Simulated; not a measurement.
# Ba2CuAgO6, PBE: a self-consistent calculation at fixed positions

Program: an electronic-structure code (development build), plane waves with its own PAW datasets. The cell is a crystal's, with a point defect. It was generated, and needn't be a real material.

## Input

Lengths are in Å, energies in eV and positions fractional. Keys for the starting density, mixing and convergence are left out.

```yaml
crystal:
  lattice:
    - [0.144465, 5.565185, 0.11463]
    - [5.65941, 0.144465, -0.038706]
    - [2.931975, 2.765865, -4.427941]
  atoms:
    - { symbol: Ba, position: [0.743485, 0.241487, 0.487399] }
    - { symbol: Ba, position: [0.255221, 0.743958, 0.504752] }
    - { symbol: Cu, position: [0.007964, 0.002851, 0.991554] }
    - { symbol: Ag, position: [0.504362, 0.492064, 0.009153] }
    - { symbol: O, position: [0.22672, 0.280299, 0.997964] }
    - { symbol: O, position: [0.270506, 0.760776, 0.007157] }
    - { symbol: O, position: [0.766079, 0.727803, 0.985485] }
    - { symbol: O, position: [0.725973, 0.239325, 0.988906] }
    - { symbol: O, position: [0.269962, 0.265734, 0.447478] }
    - { symbol: O, position: [0.725842, 0.722984, 0.559676] }
kpoints:
  mp_grid: { grid: [4, 4, 4], shift: [0.0, 0.5, 0.5] }
magnetization:
  spin_polarized: false
scf:
  occupations: { method: fermi_dirac }
  lower_state_search: "off"
hamiltonian:
  pseudopotentials: { kind: paw }
  xc: pbe
basis:
  ecutwfc: 420
```

## Result

- Free energy: -29514.7867 eV per cell, -2951.4787 eV per atom (its zero depends on the PAW datasets)
- Energy extrapolated to zero smearing: -29514.6286 eV per cell
- Valence electrons: 94
- k-points at the start of the run: 32
- Spin: not polarised

Electrons near each atom are the smooth valence density's integral over a sphere (radii in Å: Ba 1.40, Cu 1.40, Ag 1.40, O 0.95). The spheres may overlap, only waves up to 11 Å⁻¹ are summed, and the values aren't ionic charges.

| Atom | Electrons |
|---|---|
| Ba 1 | 7.39 |
| Ba 2 | 7.39 |
| Cu 3 | 18.55 |
| Ag 4 | 19.13 |
| O 5 | 5.54 |
| O 6 | 5.58 |
| O 7 | 5.58 |
| O 8 | 5.62 |
| O 9 | 5.57 |
| O 10 | 5.54 |

Long-wave Fourier components of the smooth valence density, as its integral over the cell times exp(-iG·r), in electrons:

| h k l | d, Å | Re | Im |
|---|---|---|---|
| 0 1 1 | 4.809 | -2.94 | 0.58 |
| 1 0 0 | 4.806 | -1.09 | -0.43 |
| 0 1 0 | 4.744 | -1.30 | -1.07 |
| 1 0 1 | 4.632 | -1.21 | 1.42 |
| 0 0 1 | 4.463 | 31.1 | 0.62 |
| 1 1 1 | 4.070 | 30.0 | -1.56 |
| 1 -1 0 | 3.864 | 29.7 | -1.07 |
| 1 1 0 | 3.036 | 24.9 | -0.65 |
| 1 -1 -1 | 2.979 | 24.5 | -1.94 |
| 1 1 2 | 2.979 | 24.7 | -0.56 |
| 1 -1 1 | 2.866 | 23.7 | -0.42 |
| 0 2 1 | 2.827 | 24.0 | 1.75 |
| 2 0 1 | 2.778 | 23.5 | -2.84 |
| 1 0 -1 | 2.669 | 6.72 | -1.62 |

This state isn't known to be the ground state.
